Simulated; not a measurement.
# P3Cu3Ca3, PBE: a self-consistent calculation at fixed positions

Program: an electronic-structure code (development build), plane waves with its own PAW datasets. The cell is a known structure type with other elements put in, at an estimated volume. It was generated, and needn't be a real material.

## Input

Lengths are in Å, energies in eV and positions fractional. Keys for the starting density, mixing and convergence are left out.

```yaml
crystal:
  lattice:
    - [6.74736, 0.0, 0.0]
    - [-3.37368, 5.843386, 0.0]
    - [0.0, 0.0, 3.997655]
  atoms:
    - { symbol: P, position: [0.3333, 0.6667, 0.0] }
    - { symbol: P, position: [0.6667, 0.3333, 0.0] }
    - { symbol: Cu, position: [0.2505, 0.0, 0.0] }
    - { symbol: Cu, position: [0.7495, 0.7495, 0.0] }
    - { symbol: Cu, position: [0.0, 0.2505, 0.0] }
    - { symbol: Ca, position: [0.5871, 0.0, 0.5] }
    - { symbol: Ca, position: [0.4129, 0.4129, 0.5] }
    - { symbol: Ca, position: [0.0, 0.5871, 0.5] }
    - { symbol: P, position: [0.0, 0.0, 0.5] }
kpoints:
  mp_grid: { grid: [3, 3, 5], shift: [0.0, 0.0, 0.5] }
magnetization:
  spin_polarized: false
scf:
  occupations: { method: fermi_dirac }
  lower_state_search: "off"
hamiltonian:
  pseudopotentials: { kind: paw }
  xc: pbe
basis:
  ecutwfc: 420
```

## Result

- Free energy: -27599.9512 eV per cell, -3066.6612 eV per atom (its zero depends on the PAW datasets)
- Energy extrapolated to zero smearing: -27599.9504 eV per cell
- Valence electrons: 102
- k-points at the start of the run: 12
- Spin: not polarised

Electrons near each atom are the smooth valence density's integral over a sphere (radii in Å: P 1.39, Cu 1.40, Ca 1.40). The spheres may overlap, only waves up to 11 Å⁻¹ are summed, and the values aren't ionic charges.

| Atom | Electrons |
|---|---|
| P 1 | 4.64 |
| P 2 | 4.64 |
| Cu 3 | 18.44 |
| Cu 4 | 18.44 |
| Cu 5 | 18.44 |
| Ca 6 | 8.67 |
| Ca 7 | 8.67 |
| Ca 8 | 8.67 |
| P 9 | 4.57 |

Long-wave Fourier components of the smooth valence density, as the integral over the cell of the density times exp(-iG·r), in electrons:

| h k l | d, Å | Re | Im |
|---|---|---|---|
| 0 1 0 | 5.843 | 11.6 | 0.00 |
| 1 0 0 | 5.843 | 11.6 | 0.00 |
| 1 -1 0 | 5.843 | 11.5 | 0.00 |
| 0 0 1 | 3.998 | 30.7 | 0.00 |
| 1 1 0 | 3.374 | -16.2 | -18.7 |
| 2 -1 0 | 3.374 | -16.2 | 18.7 |
| 1 -2 0 | 3.374 | -16.2 | -18.7 |
| 0 1 1 | 3.299 | 15.0 | 0.00 |
| 0 1 -1 | 3.299 | 15.0 | 0.00 |
| 1 0 1 | 3.299 | 15.0 | 0.00 |
| 1 0 -1 | 3.299 | 15.0 | 0.00 |
| 1 -1 1 | 3.299 | 15.0 | 0.00 |
| 1 -1 -1 | 3.299 | 15.0 | 0.00 |
| 0 2 0 | 2.922 | -3.94 | 0.00 |

This state isn't known to be the ground state.
